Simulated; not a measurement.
# IS, r2SCAN: a self-consistent calculation at fixed positions

Program: an electronic-structure code (development build), plane waves with its own PAW datasets. The cell is a known structure type with other elements put in, at an estimated volume, with no exact symmetry. It was generated, and needn't be a real material.

## Input

Lengths are in Å, energies in eV and positions fractional. Keys for the starting density, mixing and convergence are left out.

```yaml
crystal:
  lattice:
    - [0.05317873, 3.07121967, 3.02698956]
    - [3.14903255, -0.04208727, 3.12225555]
    - [3.13091973, 3.14837383, -0.02397544]
  atoms:
    - { symbol: I, position: [0.98689, 0.992542, 0.004179] }
    - { symbol: S, position: [0.258647, 0.243192, 0.230248] }
kpoints:
  mp_grid: { grid: [5, 5, 5], shift: [0.5, 0.0, 0.0] }
magnetization:
  spin_polarized: false
scf:
  occupations: { method: gaussian, width: 0.1151 }
  lower_state_search: "off"
hamiltonian:
  pseudopotentials: { kind: paw }
  xc: r2scan
basis:
  ecutwfc: 500
```

## Result

- Free energy: -8431.3323 eV per cell, -4215.6662 eV per atom (its zero depends on the PAW datasets)
- Energy extrapolated to zero smearing: -8431.3259 eV per cell
- Valence electrons: 23
- k-points at the start of the run: 63
- Spin: not polarised

Electrons near each atom are the smooth valence density's integral over a sphere (radii in Å: I 1.40, S 1.32). The spheres may overlap, only waves up to 11 Å⁻¹ are summed, and the values aren't ionic charges.

| Atom | Electrons |
|---|---|
| I 1 | 15.00 |
| S 2 | 5.19 |

Long-wave Fourier components of the smooth valence density, as its integral over the cell times exp(-iG·r), in electrons:

| h k l | d, Å | Re | Im |
|---|---|---|---|
| 0 1 0 | 3.651 | 11.7 | -2.84 |
| 0 0 1 | 3.622 | 11.9 | -3.62 |
| 1 1 1 | 3.585 | 11.0 | 4.47 |
| 1 0 0 | 3.504 | 11.1 | -2.31 |
| 1 0 1 | 3.129 | 7.64 | 0.42 |
| 0 1 1 | 3.113 | 7.67 | -0.28 |
| 1 1 0 | 3.084 | 7.50 | 1.39 |
| 0 1 -1 | 2.240 | 8.61 | 0.45 |
| 1 1 2 | 2.220 | 8.49 | 0.84 |
| 1 2 1 | 2.217 | 8.45 | 1.29 |
| 1 -1 0 | 2.194 | 8.51 | 0.13 |
| 1 0 -1 | 2.166 | 8.24 | 0.57 |
| 2 1 1 | 2.155 | 8.18 | 1.38 |
| 1 0 2 | 1.906 | 5.94 | 0.76 |

This state isn't known to be the ground state.
